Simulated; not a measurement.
# HoFe3, r2SCAN: a self-consistent calculation at fixed positions

Program: an electronic-structure code (development build), plane waves with its own PAW datasets. The cell is a known structure type with other elements put in, at an estimated volume. It was generated, and needn't be a real material.

## Input

Lengths are in Å, energies in eV and positions fractional. Keys for the starting density, mixing and convergence are left out.

```yaml
crystal:
  lattice:
    - [3.89536903, 0.0, 0.0]
    - [0.0, 3.89536903, 0.0]
    - [0.0, 0.0, 3.89536903]
  atoms:
    - { symbol: Ho, position: [0.0, 0.0, 0.0] }
    - { symbol: Fe, position: [0.0, 0.5, 0.5] }
    - { symbol: Fe, position: [0.5, 0.0, 0.5] }
    - { symbol: Fe, position: [0.5, 0.5, 0.0] }
kpoints:
  mp_grid: { grid: [5, 5, 5], shift: [0.5, 0.5, 0.5] }
magnetization:
  spin_polarized: false
scf:
  occupations: { method: fermi_dirac }
  lower_state_search: standard
hamiltonian:
  pseudopotentials: { kind: paw }
  xc: r2scan
basis:
  ecutwfc: 500
```

## Result

- Free energy: -24781.0920 eV per cell, -6195.2730 eV per atom (its zero depends on the PAW datasets)
- Energy extrapolated to zero smearing: -24780.8914 eV per cell
- Valence electrons: 69
- k-points at the start of the run: 63 (the crystal's symmetry wasn't imposed)
- Spin: not polarised

Electrons near each atom are the smooth valence density's integral over a sphere (radii in Å: Ho 1.40, Fe 1.40). The spheres may overlap, only waves up to 11 Å⁻¹ are summed, and the values aren't ionic charges.

| Atom | Electrons |
|---|---|
| Ho 1 | 19.29 |
| Fe 2 | 15.65 |
| Fe 3 | 15.65 |
| Fe 4 | 15.65 |

Long-wave Fourier components of the smooth valence density, as the integral over the cell of the density times exp(-iG·r), in electrons:

| h k l | d, Å | Re | Im |
|---|---|---|---|
| 0 0 1 | 3.895 | 2.82 | 0.00 |
| 0 1 0 | 3.895 | 2.82 | 0.00 |
| 1 0 0 | 3.895 | 2.82 | 0.00 |
| 0 1 1 | 2.754 | 1.84 | 0.00 |
| 0 1 -1 | 2.754 | 1.84 | 0.00 |
| 1 0 1 | 2.754 | 1.84 | 0.00 |
| 1 0 -1 | 2.754 | 1.84 | 0.00 |
| 1 1 0 | 2.754 | 1.84 | 0.00 |
| 1 -1 0 | 2.754 | 1.84 | 0.00 |
| 1 1 1 | 2.249 | 38.5 | 0.00 |
| 1 1 -1 | 2.249 | 38.5 | 0.00 |
| 1 -1 1 | 2.249 | 38.5 | 0.00 |
| 1 -1 -1 | 2.249 | 38.5 | 0.00 |
| 0 0 2 | 1.948 | 33.5 | 0.00 |

This state isn't known to be the ground state. Spin polarisation was switched off, and a magnetic state may lie much lower.
